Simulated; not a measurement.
# Na4Cd2Ga2, r2SCAN: a self-consistent calculation at fixed positions

Program: an electronic-structure code (development build), plane waves with its own PAW datasets. The cell is a known structure type with other elements put in, at an estimated volume. It was generated, and needn't be a real material.

## Input

Lengths are in Å, energies in eV and positions fractional. Keys for the starting density, mixing and convergence are left out.

```yaml
crystal:
  lattice:
    - [4.823078, 0.0, 0.0]
    - [-2.411539, 4.176912, 0.0]
    - [0.0, 0.0, 9.772775]
  atoms:
    - { symbol: Na, position: [0.3333, 0.6667, 0.4184] }
    - { symbol: Na, position: [0.6666, 0.3333, 0.9184] }
    - { symbol: Na, position: [0.3333, 0.6667, 0.0816] }
    - { symbol: Na, position: [0.6667, 0.3334, 0.5816] }
    - { symbol: Cd, position: [0.0, 0.0, 0.25] }
    - { symbol: Cd, position: [0.0, 0.0, 0.75] }
    - { symbol: Ga, position: [0.3333, 0.6667, 0.75] }
    - { symbol: Ga, position: [0.6666, 0.3333, 0.25] }
kpoints:
  mp_grid: { grid: [4, 4, 2], shift: [0.0, 0.0, 0.0] }
magnetization:
  spin_polarized: false
scf:
  occupations: { method: fermi_dirac }
  lower_state_search: "off"
hamiltonian:
  pseudopotentials: { kind: paw }
  xc: r2scan
basis:
  ecutwfc: 500
```

## Result

- Free energy: -30072.2233 eV per cell, -3759.0279 eV per atom (its zero depends on the PAW datasets)
- Energy extrapolated to zero smearing: -30072.1553 eV per cell
- Valence electrons: 102
- k-points at the start of the run: 20
- Spin: not polarised

Electrons near each atom are the smooth valence density's integral over a sphere (radii in Å: Na 1.40, Cd 1.40, Ga 1.40). The spheres may overlap, only waves up to 11 Å⁻¹ are summed, and the values aren't ionic charges.

| Atom | Electrons |
|---|---|
| Na 1 | 8.28 |
| Na 2 | 8.28 |
| Na 3 | 8.28 |
| Na 4 | 8.28 |
| Cd 5 | 18.74 |
| Cd 6 | 18.74 |
| Ga 7 | 11.90 |
| Ga 8 | 11.90 |

Long-wave Fourier components of the smooth valence density, as its integral over the cell times exp(-iG·r), in electrons:

| h k l | d, Å | Re | Im |
|---|---|---|---|
| 0 0 2 | 4.886 | -40.2 | 0.00 |
| 0 1 0 | 4.177 | 6.61 | 0.00 |
| 1 0 0 | 4.177 | 6.60 | -0.01 |
| 1 -1 0 | 4.177 | 6.59 | -0.01 |
| 0 1 1 | 3.841 | -5.48 | 0.00 |
| 0 1 -1 | 3.841 | 5.49 | 0.00 |
| 1 0 1 | 3.841 | 5.48 | 0.00 |
| 1 0 -1 | 3.841 | -5.49 | -0.01 |
| 1 -1 1 | 3.841 | -5.48 | 0.00 |
| 1 -1 -1 | 3.841 | 5.48 | 0.00 |
| 0 1 2 | 3.175 | -25.6 | 0.00 |
| 0 1 -2 | 3.175 | -25.6 | 0.00 |
| 1 0 2 | 3.175 | -25.6 | 0.00 |
| 1 0 -2 | 3.175 | -25.6 | 0.00 |

This state isn't known to be the ground state.
